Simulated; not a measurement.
# Ni2O2CaP2, r2SCAN +U: a self-consistent calculation at fixed positions

Program: an electronic-structure code (development build), plane waves with its own PAW datasets. The cell is a known structure type with other elements put in, at an estimated volume. It was generated, and needn't be a real material.

## Input

Lengths are in Å, energies in eV and positions fractional. Keys for the starting density, mixing and convergence are left out.

```yaml
crystal:
  lattice:
    - [2.50903318, 4.34577133, 0.0]
    - [-2.50903318, 4.34577133, 0.0]
    - [0.0, 0.0, 7.43022503]
  atoms:
    - { symbol: Ni, position: [0.6667, 0.6666, 0.7], spin: 2.0 }
    - { symbol: Ni, position: [0.3333, 0.3334, 0.3], spin: -2.0 }
    - { symbol: O, position: [0.6667, 0.6666, 0.45], spin: 0.0 }
    - { symbol: O, position: [0.3333, 0.3334, 0.55], spin: 0.0 }
    - { symbol: Ca, position: [0.0, 0.0, 0.0], spin: 0.0 }
    - { symbol: P, position: [0.6667, 0.6666, 0.25], spin: 0.0 }
    - { symbol: P, position: [0.3333, 0.3334, 0.75], spin: 0.0 }
kpoints:
  mp_grid: { grid: [4, 4, 3], shift: [0.0, 0.0, 0.0] }
magnetization:
  spin_polarized: true
scf:
  occupations: { method: fermi_dirac, width: 0.096 }
hamiltonian:
  pseudopotentials: { kind: paw }
  xc: r2scan
  hubbard:
    projectors: all-electron-ortho-atomic
    sites: [{ species: Ni, l: d, u: 6.67, j: 0.68 }]
basis:
  ecutwfc: 500
```

## Result

- Free energy: -16161.8996 eV per cell, -2308.8428 eV per atom (its zero depends on the PAW datasets)
- Energy extrapolated to zero smearing: -16161.8565 eV per cell
- Valence electrons: 68
- k-points at the start of the run: 17
- Spin: collinear
- Total spin moment of the cell: about 0.0 μB

Electrons near each atom are the smooth valence density's integral over a sphere (radii in Å: Ni 1.38, O 0.95, Ca 1.40, P 1.39). The spheres may overlap, only waves up to 11 Å⁻¹ are summed, and the values aren't ionic charges. The spin moments are the program's own, from other spheres that don't overlap.

| Atom | Electrons | Spin moment, μB |
|---|---|---|
| Ni 1 | 17.33 | 0.89 |
| Ni 2 | 17.33 | -0.89 |
| O 3 | 5.94 | 0.02 |
| O 4 | 5.94 | -0.02 |
| Ca 5 | 8.25 | 0.00 |
| P 6 | 5.69 | 0.01 |
| P 7 | 5.69 | -0.01 |

Long-wave Fourier components of the smooth valence density, as its integral over the cell times exp(-iG·r), in electrons:

| h k l | d, Å | Re | Im |
|---|---|---|---|
| 0 0 1 | 7.430 | -12.8 | 0.00 |
| 0 1 0 | 4.346 | -16.8 | 0.00 |
| 1 0 0 | 4.346 | -16.7 | 0.00 |
| 1 1 0 | 4.346 | -16.7 | 0.00 |
| 0 1 1 | 3.751 | -1.80 | 0.00 |
| 0 1 -1 | 3.751 | 33.3 | 0.00 |
| 1 0 1 | 3.751 | -1.81 | 0.00 |
| 1 0 -1 | 3.751 | 33.3 | 0.00 |
| 1 1 1 | 3.751 | 33.3 | 0.00 |
| 1 1 -1 | 3.751 | -1.81 | 0.00 |
| 0 0 2 | 3.715 | -14.6 | 0.00 |
| 0 1 2 | 2.824 | 23.2 | 0.00 |
| 0 1 -2 | 2.824 | 4.83 | 0.00 |
| 1 0 2 | 2.824 | 23.2 | 0.00 |

This state isn't known to be the ground state.
